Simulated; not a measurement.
# Cu2Cr4Se8, a composed functional: a self-consistent calculation at fixed positions

Program: an electronic-structure code (development build), plane waves with its own PAW datasets. The cell is strained, with displaced atoms. It was generated, and needn't be a real material.

## Input

Lengths are in Å, energies in eV and positions fractional. Keys for the starting density, mixing and convergence are left out.

```yaml
crystal:
  lattice:
    - [0.006485, 5.268061, 5.246454]
    - [5.283046, 0.011152, 5.241787]
    - [5.29838, 5.278727, -0.004182]
  atoms:
    - { symbol: Cu, position: [0.127539, 0.124283, 0.135442] }
    - { symbol: Cu, position: [0.878645, 0.872295, 0.872451] }
    - { symbol: Cr, position: [0.501974, 0.503234, 0.498915] }
    - { symbol: Cr, position: [0.002679, 0.512573, 0.499892] }
    - { symbol: Cr, position: [0.492345, 0.499476, 0.008396] }
    - { symbol: Cr, position: [0.506492, 0.995246, 0.498838] }
    - { symbol: Se, position: [0.260684, 0.246887, 0.249755] }
    - { symbol: Se, position: [0.266998, 0.741929, 0.744607] }
    - { symbol: Se, position: [0.247394, 0.268975, 0.723563] }
    - { symbol: Se, position: [0.743099, 0.277087, 0.734896] }
    - { symbol: Se, position: [0.728146, 0.273673, 0.241693] }
    - { symbol: Se, position: [0.745976, 0.749278, 0.736434] }
    - { symbol: Se, position: [0.26854, 0.727823, 0.255137] }
    - { symbol: Se, position: [0.747327, 0.736093, 0.282167] }
kpoints:
  mp_grid: { grid: [3, 3, 3], shift: [0.5, 0.5, 0.5] }
magnetization:
  spin_polarized: false
scf:
  occupations: { method: fermi_dirac }
  lower_state_search: "off"
hamiltonian:
  pseudopotentials: { kind: paw }
  xc: { exchange: r2scan, correlation: pbe }
total_charge: 1
basis:
  ecutwfc: 500
```

## Result

- Free energy: -70622.5380 eV per cell, -5044.4670 eV per atom (its zero depends on the PAW datasets)
- Energy extrapolated to zero smearing: -70622.2106 eV per cell
- Valence electrons: 221
- k-points at the start of the run: 14
- Spin: not polarised

Electrons near each atom are the smooth valence density's integral over a sphere (radii in Å: Cu 1.40, Cr 1.40, Se 1.40). The spheres may overlap, only waves up to 11 Å⁻¹ are summed, and the values aren't ionic charges.

| Atom | Electrons |
|---|---|
| Cu 1 | 18.54 |
| Cu 2 | 18.44 |
| Cr 3 | 13.17 |
| Cr 4 | 13.15 |
| Cr 5 | 13.13 |
| Cr 6 | 13.07 |
| Se 7 | 15.10 |
| Se 8 | 15.08 |
| Se 9 | 15.07 |
| Se 10 | 15.05 |
| Se 11 | 15.07 |
| Se 12 | 15.09 |
| Se 13 | 15.11 |
| Se 14 | 15.10 |

Long-wave Fourier components of the smooth valence density, as its integral over the cell times exp(-iG·r), in electrons:

| h k l | d, Å | Re | Im |
|---|---|---|---|
| 0 0 1 | 6.093 | -9.00 | -1.42 |
| 1 1 1 | 6.087 | 4.65 | 0.01 |
| 1 0 0 | 6.077 | -6.91 | -0.57 |
| 0 1 0 | 6.070 | -10.0 | 2.06 |
| 0 1 1 | 5.287 | -1.67 | -2.81 |
| 1 0 1 | 5.268 | -1.65 | 0.93 |
| 1 1 0 | 5.246 | -0.02 | -0.65 |
| 1 1 2 | 3.740 | -32.4 | 1.54 |
| 1 0 -1 | 3.727 | 32.0 | -4.84 |
| 1 -1 0 | 3.724 | 32.7 | -1.37 |
| 1 2 1 | 3.721 | -31.7 | 4.38 |
| 2 1 1 | 3.717 | -31.8 | 2.42 |
| 0 1 -1 | 3.717 | 32.8 | -2.77 |
| 0 1 2 | 3.190 | -43.8 | 3.72 |

This state isn't known to be the ground state.
